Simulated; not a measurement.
# In8Tl2Tm2, a composed functional: a self-consistent calculation at fixed positions

Program: an electronic-structure code (development build), plane waves with its own PAW datasets. The cell is a known structure type with other elements put in, at an estimated volume. It was generated, and needn't be a real material.

## Input

Lengths are in Å, energies in eV and positions fractional. Keys for the starting density, mixing and convergence are left out.

```yaml
crystal:
  lattice:
    - [4.663921, 0.0, 0.0]
    - [2.331961, -8.682553, 0.0]
    - [0.0, 0.0, -7.886172]
  atoms:
    - { symbol: In, position: [0.5, 0.0, 0.0] }
    - { symbol: In, position: [0.5, 0.0, 0.5] }
    - { symbol: Tl, position: [0.77375, 0.4525, 0.75] }
    - { symbol: Tl, position: [0.22625, 0.5475, 0.25] }
    - { symbol: In, position: [0.31762, 0.36476, 0.95174] }
    - { symbol: In, position: [0.68238, 0.63524, 0.45174] }
    - { symbol: In, position: [0.68238, 0.63524, 0.04826] }
    - { symbol: In, position: [0.31762, 0.36476, 0.54826] }
    - { symbol: Tm, position: [0.12919, 0.74162, 0.75] }
    - { symbol: Tm, position: [0.87081, 0.25838, 0.25] }
    - { symbol: In, position: [0.93584, 0.12832, 0.75] }
    - { symbol: In, position: [0.06416, 0.87168, 0.25] }
kpoints:
  mp_grid: { grid: [4, 2, 3], shift: [0.5, 0.5, 0.5] }
magnetization:
  spin_polarized: false
scf:
  occupations: { method: methfessel_paxton, width: 0.0114 }
hamiltonian:
  pseudopotentials: { kind: paw }
  xc: { exchange: r2scan, correlation: pbesol }
basis:
  ecutwfc: 500
```

## Result

- Free energy: -93778.4407 eV per cell, -7814.8701 eV per atom (its zero depends on the PAW datasets)
- Energy extrapolated to zero smearing: -93778.4407 eV per cell
- Valence electrons: 176
- k-points at the start of the run: 12 (the crystal's symmetry wasn't imposed)
- Spin: not polarised

Electrons near each atom are the smooth valence density's integral over a sphere (radii in Å: In 1.40, Tl 1.40, Tm 1.40). The spheres may overlap, only waves up to 11 Å⁻¹ are summed, and the values aren't ionic charges.

| Atom | Electrons |
|---|---|
| In 1 | 11.37 |
| In 2 | 11.37 |
| Tl 3 | 11.56 |
| Tl 4 | 11.56 |
| In 5 | 11.52 |
| In 6 | 11.52 |
| In 7 | 11.52 |
| In 8 | 11.52 |
| Tm 9 | 20.78 |
| Tm 10 | 20.78 |
| In 11 | 11.41 |
| In 12 | 11.41 |

Long-wave Fourier components of the smooth valence density, as its integral over the cell times exp(-iG·r), in electrons:

| h k l | d, Å | Re | Im |
|---|---|---|---|
| 0 1 0 | 8.683 | -16.0 | 0.00 |
| 0 1 1 | 5.838 | -8.43 | 0.00 |
| 0 1 -1 | 5.838 | 8.43 | 0.00 |
| 1 1 0 | 4.504 | 10.8 | 0.00 |
| 1 0 0 | 4.504 | 10.8 | 0.00 |
| 0 2 0 | 4.341 | -7.65 | 0.00 |
| 0 0 2 | 3.943 | -23.1 | 0.00 |
| 1 1 1 | 3.911 | -11.3 | 0.00 |
| 1 1 -1 | 3.911 | 11.3 | 0.00 |
| 1 0 1 | 3.911 | 11.3 | 0.00 |
| 1 0 -1 | 3.911 | -11.3 | 0.00 |
| 0 2 1 | 3.803 | 1.49 | 0.00 |
| 0 2 -1 | 3.803 | -1.49 | 0.00 |
| 1 2 0 | 3.632 | -11.3 | 0.00 |

This state isn't known to be the ground state.
